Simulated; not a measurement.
# Pr2Ge3Zn6, PBE: a self-consistent calculation at fixed positions

Program: an electronic-structure code (development build), plane waves with its own PAW datasets. The cell is a slab in vacuum. It was generated, and needn't be a real material.

## Input

Lengths are in Å, energies in eV and positions fractional. Keys for the starting density, mixing and convergence are left out.

```yaml
crystal:
  lattice:
    - [7.411616, 0.0, 0.0]
    - [0.000986, 4.003521, 0.0]
    - [0.0, 0.0, 15.65646]
  atoms:
    - { symbol: Pr, position: [0.384376, 0.985758, 0.230004] }
    - { symbol: Pr, position: [0.88469, 0.979135, 0.364301] }
    - { symbol: Ge, position: [0.693286, 0.4877, 0.251052] }
    - { symbol: Ge, position: [0.186112, 0.478671, 0.343746] }
    - { symbol: Ge, position: [0.265609, 0.488434, 0.095479] }
    - { symbol: Zn, position: [0.525466, 0.486576, 0.379356] }
    - { symbol: Zn, position: [0.027649, 0.487593, 0.214261] }
    - { symbol: Zn, position: [0.58712, 0.499999, 0.097204] }
    - { symbol: Zn, position: [0.781076, 0.992704, 0.171724] }
    - { symbol: Zn, position: [0.788161, 0.994321, 0.018311] }
    - { symbol: Zn, position: [0.073425, 0.997855, 0.098323] }
kpoints:
  mp_grid: { grid: [3, 5, 1], shift: [0.5, 0.0, 0.0] }
magnetization:
  spin_polarized: false
scf:
  occupations: { method: fermi_dirac }
  lower_state_search: "off"
hamiltonian:
  pseudopotentials: { kind: paw }
  xc: pbe
basis:
  ecutwfc: 420
```

## Result

- Free energy: -46666.5741 eV per cell, -4242.4158 eV per atom (its zero depends on the PAW datasets)
- Energy extrapolated to zero smearing: -46666.1039 eV per cell
- Valence electrons: 140
- k-points at the start of the run: 8
- Spin: not polarised

Electrons near each atom are the smooth valence density's integral over a sphere (radii in Å: Pr 1.40, Ge 1.40, Zn 1.40). The spheres may overlap, only waves up to 11 Å⁻¹ are summed, and the values aren't ionic charges.

| Atom | Electrons |
|---|---|
| Pr 1 | 10.51 |
| Pr 2 | 10.44 |
| Ge 3 | 13.34 |
| Ge 4 | 13.04 |
| Ge 5 | 13.08 |
| Zn 6 | 11.21 |
| Zn 7 | 11.51 |
| Zn 8 | 11.34 |
| Zn 9 | 11.63 |
| Zn 10 | 11.06 |
| Zn 11 | 11.48 |

Long-wave Fourier components of the smooth valence density, as the integral over the cell of the density times exp(-iG·r), in electrons:

| h k l | d, Å | Re | Im |
|---|---|---|---|
| 0 0 1 | 15.656 | 27.7 | -99.9 |
| 0 0 2 | 7.828 | -23.1 | -18.3 |
| 1 0 0 | 7.412 | 4.43 | 9.49 |
| 1 0 1 | 6.699 | 8.12 | 2.48 |
| 1 0 -1 | 6.699 | 0.53 | 7.87 |
| 1 0 2 | 5.382 | -0.43 | -3.26 |
| 1 0 -2 | 5.382 | -0.96 | 3.07 |
| 0 0 3 | 5.219 | 8.07 | -20.9 |
| 1 0 3 | 4.267 | -10.3 | 1.63 |
| 1 0 -3 | 4.267 | 9.98 | -0.68 |
| 0 1 0 | 4.003 | -18.0 | -2.11 |
| 0 0 4 | 3.914 | -19.2 | -13.1 |
| 0 1 1 | 3.879 | 9.94 | 20.1 |
| 0 1 -1 | 3.879 | 13.7 | -18.7 |

This state isn't known to be the ground state. Spin polarisation was switched off, and a magnetic state may lie much lower.
